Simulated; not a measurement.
# CdGa2Y4, r2SCAN: a self-consistent calculation at fixed positions

Program: an electronic-structure code (development build), plane waves with its own PAW datasets. The cell is disordered. It was generated, and needn't be a real material.

## Input

Lengths are in Å, energies in eV and positions fractional. Keys for the starting density, mixing and convergence are left out.

```yaml
crystal:
  lattice:
    - [6.117975, 0.097195, -0.501838]
    - [-0.061463, 6.417136, -0.226268]
    - [-0.396452, -0.376595, 5.603391]
  atoms:
    - { symbol: Cd, position: [0.553401, 0.952077, 0.927248] }
    - { symbol: Ga, position: [0.107887, 0.845541, 0.569355] }
    - { symbol: Ga, position: [0.682976, 0.251321, 0.328918] }
    - { symbol: "Y", position: [0.063842, 0.052281, 0.086771] }
    - { symbol: "Y", position: [0.361409, 0.602671, 0.201175] }
    - { symbol: "Y", position: [0.799479, 0.493247, 0.874982] }
    - { symbol: "Y", position: [0.27416, 0.298034, 0.650381] }
kpoints:
  mp_grid: { grid: [3, 3, 3], shift: [0.0, 0.5, 0.5] }
magnetization:
  spin_polarized: false
scf:
  occupations: { method: fermi_dirac }
  lower_state_search: "off"
hamiltonian:
  pseudopotentials: { kind: paw }
  xc: r2scan
basis:
  ecutwfc: 500
```

## Result

- Free energy: -31287.4478 eV per cell, -4469.6354 eV per atom (its zero depends on the PAW datasets)
- Energy extrapolated to zero smearing: -31287.3228 eV per cell
- Valence electrons: 90
- k-points at the start of the run: 14
- Spin: not polarised

Electrons near each atom are the smooth valence density's integral over a sphere (radii in Å: Cd 1.40, Ga 1.40, Y 1.40). The spheres may overlap, only waves up to 11 Å⁻¹ are summed, and the values aren't ionic charges.

| Atom | Electrons |
|---|---|
| Cd 1 | 18.78 |
| Ga 2 | 11.84 |
| Ga 3 | 11.85 |
| Y 4 | 8.81 |
| Y 5 | 8.79 |
| Y 6 | 8.75 |
| Y 7 | 8.83 |

Long-wave Fourier components of the smooth valence density, as its integral over the cell times exp(-iG·r), in electrons:

| h k l | d, Å | Re | Im |
|---|---|---|---|
| 0 1 0 | 6.388 | 13.6 | -3.18 |
| 1 0 0 | 6.067 | -8.77 | -1.26 |
| 0 0 1 | 5.536 | 10.7 | 2.90 |
| 1 0 -1 | 4.440 | -16.1 | 9.06 |
| 1 -1 0 | 4.413 | -11.3 | -4.46 |
| 0 1 -1 | 4.410 | 15.3 | -0.04 |
| 1 1 0 | 4.385 | 7.91 | 1.00 |
| 0 1 1 | 3.989 | 1.69 | 8.92 |
| 1 0 1 | 3.810 | -8.98 | 12.4 |
| 1 1 -1 | 3.784 | -22.3 | 11.8 |
| 1 -1 -1 | 3.522 | -10.9 | 13.5 |
| 1 -1 1 | 3.384 | -0.04 | 17.8 |
| 0 2 0 | 3.194 | 5.67 | 11.9 |
| 1 1 1 | 3.171 | -14.8 | -33.9 |

This state isn't known to be the ground state.
